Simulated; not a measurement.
# B3NaBa4N6, a composed functional: a self-consistent calculation at fixed positions

Program: an electronic-structure code (development build), plane waves with its own PAW datasets. The cell is disordered. It was generated, and needn't be a real material.

## Input

Lengths are in Å, energies in eV and positions fractional. Keys for the starting density, mixing and convergence are left out.

```yaml
crystal:
  lattice:
    - [5.936785, 0.191912, -0.868273]
    - [-0.137511, 7.250436, 0.102366]
    - [-0.573926, 0.553551, 5.90579]
  atoms:
    - { symbol: B, position: [0.955493, 0.135324, 0.021395] }
    - { symbol: B, position: [0.273478, 0.761949, 0.529116] }
    - { symbol: B, position: [0.002901, 0.863671, 0.047933] }
    - { symbol: Na, position: [0.271177, 0.476122, 0.983549] }
    - { symbol: Ba, position: [0.820785, 0.458321, 0.192016] }
    - { symbol: Ba, position: [0.8367, 0.786185, 0.597524] }
    - { symbol: Ba, position: [0.41705, 0.040961, 0.146545] }
    - { symbol: Ba, position: [0.594703, 0.260797, 0.657836] }
    - { symbol: "N", position: [0.499917, 0.604861, 0.735529] }
    - { symbol: "N", position: [0.088764, 0.117179, 0.74231] }
    - { symbol: "N", position: [0.165894, 0.210933, 0.421983] }
    - { symbol: "N", position: [0.13593, 0.515722, 0.573502] }
    - { symbol: "N", position: [0.516273, 0.731565, 0.981376] }
    - { symbol: "N", position: [0.042045, 0.992283, 0.312303] }
kpoints:
  mp_grid: { grid: [3, 3, 3], shift: [0.5, 0.0, 0.5] }
magnetization:
  spin_polarized: false
scf:
  occupations: { method: fermi_dirac }
  lower_state_search: "off"
hamiltonian:
  pseudopotentials: { kind: paw }
  xc: { exchange: r2scan, correlation: pbesol }
basis:
  ecutwfc: 500
```

## Result

- Free energy: -28160.7914 eV per cell, -2011.4851 eV per atom (its zero depends on the PAW datasets)
- Energy extrapolated to zero smearing: -28160.7045 eV per cell
- Valence electrons: 88
- k-points at the start of the run: 14
- Spin: not polarised

Electrons near each atom are the smooth valence density's integral over a sphere (radii in Å: B 1.15, Na 1.40, Ba 1.40, N 1.02). The spheres may overlap, only waves up to 11 Å⁻¹ are summed, and the values aren't ionic charges.

| Atom | Electrons |
|---|---|
| B 1 | 2.60 |
| B 2 | 2.27 |
| B 3 | 2.42 |
| Na 4 | 8.40 |
| Ba 5 | 7.48 |
| Ba 6 | 7.49 |
| Ba 7 | 7.50 |
| Ba 8 | 7.45 |
| N 9 | 4.63 |
| N 10 | 4.44 |
| N 11 | 4.46 |
| N 12 | 4.54 |
| N 13 | 4.55 |
| N 14 | 4.65 |

Long-wave Fourier components of the smooth valence density, as the integral over the cell of the density times exp(-iG·r), in electrons:

| h k l | d, Å | Re | Im |
|---|---|---|---|
| 0 1 0 | 7.204 | -2.94 | -2.28 |
| 1 0 0 | 5.830 | 2.74 | -7.35 |
| 0 0 1 | 5.753 | 1.63 | 3.48 |
| 0 1 1 | 4.770 | -6.53 | -5.55 |
| 1 0 -1 | 4.692 | -7.95 | 2.80 |
| 1 1 0 | 4.619 | 0.64 | -2.56 |
| 1 -1 0 | 4.450 | 10.3 | 2.89 |
| 0 1 -1 | 4.264 | -0.42 | 7.88 |
| 1 -1 -1 | 4.050 | 6.11 | 1.09 |
| 1 1 -1 | 3.823 | 10.0 | -9.35 |
| 1 0 1 | 3.680 | -8.74 | -8.38 |
| 0 2 0 | 3.602 | 5.65 | -5.61 |
| 1 1 1 | 3.415 | -4.76 | 2.71 |
| 0 2 1 | 3.224 | 15.7 | -8.58 |

This state isn't known to be the ground state.
